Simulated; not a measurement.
# Fe2F4, r2SCAN: a self-consistent calculation at fixed positions

Program: an electronic-structure code (development build), plane waves with its own PAW datasets. The cell is a known structure type with other elements put in, then strained and with its atoms displaced. It was generated, and needn't be a real material.

## Input

Lengths are in Å, energies in eV and positions fractional. Keys for the starting density, mixing and convergence are left out.

```yaml
crystal:
  lattice:
    - [4.431933, -0.08388, -0.213721]
    - [-0.096578, 5.087642, -0.025743]
    - [-0.119911, -0.012545, 2.590377]
  atoms:
    - { symbol: Fe, position: [0.975379, 0.9686, 0.998179], spin: 4.0 }
    - { symbol: Fe, position: [0.537466, 0.477827, 0.525448], spin: -4.0 }
    - { symbol: F, position: [0.160555, 0.355634, 0.956165], spin: 0.0 }
    - { symbol: F, position: [0.856282, 0.623155, 0.035405], spin: 0.0 }
    - { symbol: F, position: [0.653519, 0.127868, 0.535657], spin: 0.0 }
    - { symbol: F, position: [0.332437, 0.853162, 0.513186], spin: 0.0 }
kpoints:
  mp_grid: { grid: [4, 4, 7], shift: [0.0, 0.0, 0.5] }
magnetization:
  spin_polarized: true
scf:
  occupations: { method: fermi_dirac }
hamiltonian:
  pseudopotentials: { kind: paw }
  xc: r2scan
basis:
  ecutwfc: 500
```

## Result

- Free energy: -12210.3501 eV per cell, -2035.0583 eV per atom (its zero depends on the PAW datasets)
- Energy extrapolated to zero smearing: -12210.3434 eV per cell
- Valence electrons: 60
- k-points at the start of the run: 58
- Spin: collinear
- Total spin moment of the cell: about 0.0 μB

Electrons near each atom are the smooth valence density's integral over a sphere (radii in Å: Fe 1.40, F 0.96). The spheres may overlap, only waves up to 11 Å⁻¹ are summed, and the values aren't ionic charges. The spin moments are the program's own, from other spheres that don't overlap.

| Atom | Electrons | Spin moment, μB |
|---|---|---|
| Fe 1 | 15.76 | 3.27 |
| Fe 2 | 15.66 | -3.31 |
| F 3 | 6.76 | -0.03 |
| F 4 | 6.85 | -0.01 |
| F 5 | 6.83 | 0.00 |
| F 6 | 6.77 | 0.04 |

Long-wave Fourier components of the smooth valence density, as the integral over the cell of the density times exp(-iG·r), in electrons:

| h k l | d, Å | Re | Im |
|---|---|---|---|
| 0 1 0 | 5.085 | -0.34 | 0.70 |
| 1 0 0 | 4.415 | 0.75 | 4.35 |
| 1 -1 0 | 3.399 | 14.3 | -5.03 |
| 1 1 0 | 3.272 | 14.9 | 3.14 |
| 0 0 1 | 2.581 | -0.05 | 3.55 |
| 0 2 0 | 2.542 | 16.7 | 6.50 |
| 1 0 -1 | 2.326 | 27.6 | 1.45 |
| 0 1 -1 | 2.314 | 4.46 | 2.89 |
| 0 1 1 | 2.290 | 9.06 | 1.87 |
| 1 -2 0 | 2.241 | -13.6 | 4.36 |
| 2 0 0 | 2.207 | 10.4 | -1.42 |
| 1 2 0 | 2.167 | 13.1 | 6.24 |
| 1 0 1 | 2.142 | 27.5 | -2.57 |
| 1 -1 -1 | 2.123 | 12.4 | 2.02 |

This state isn't known to be the ground state.
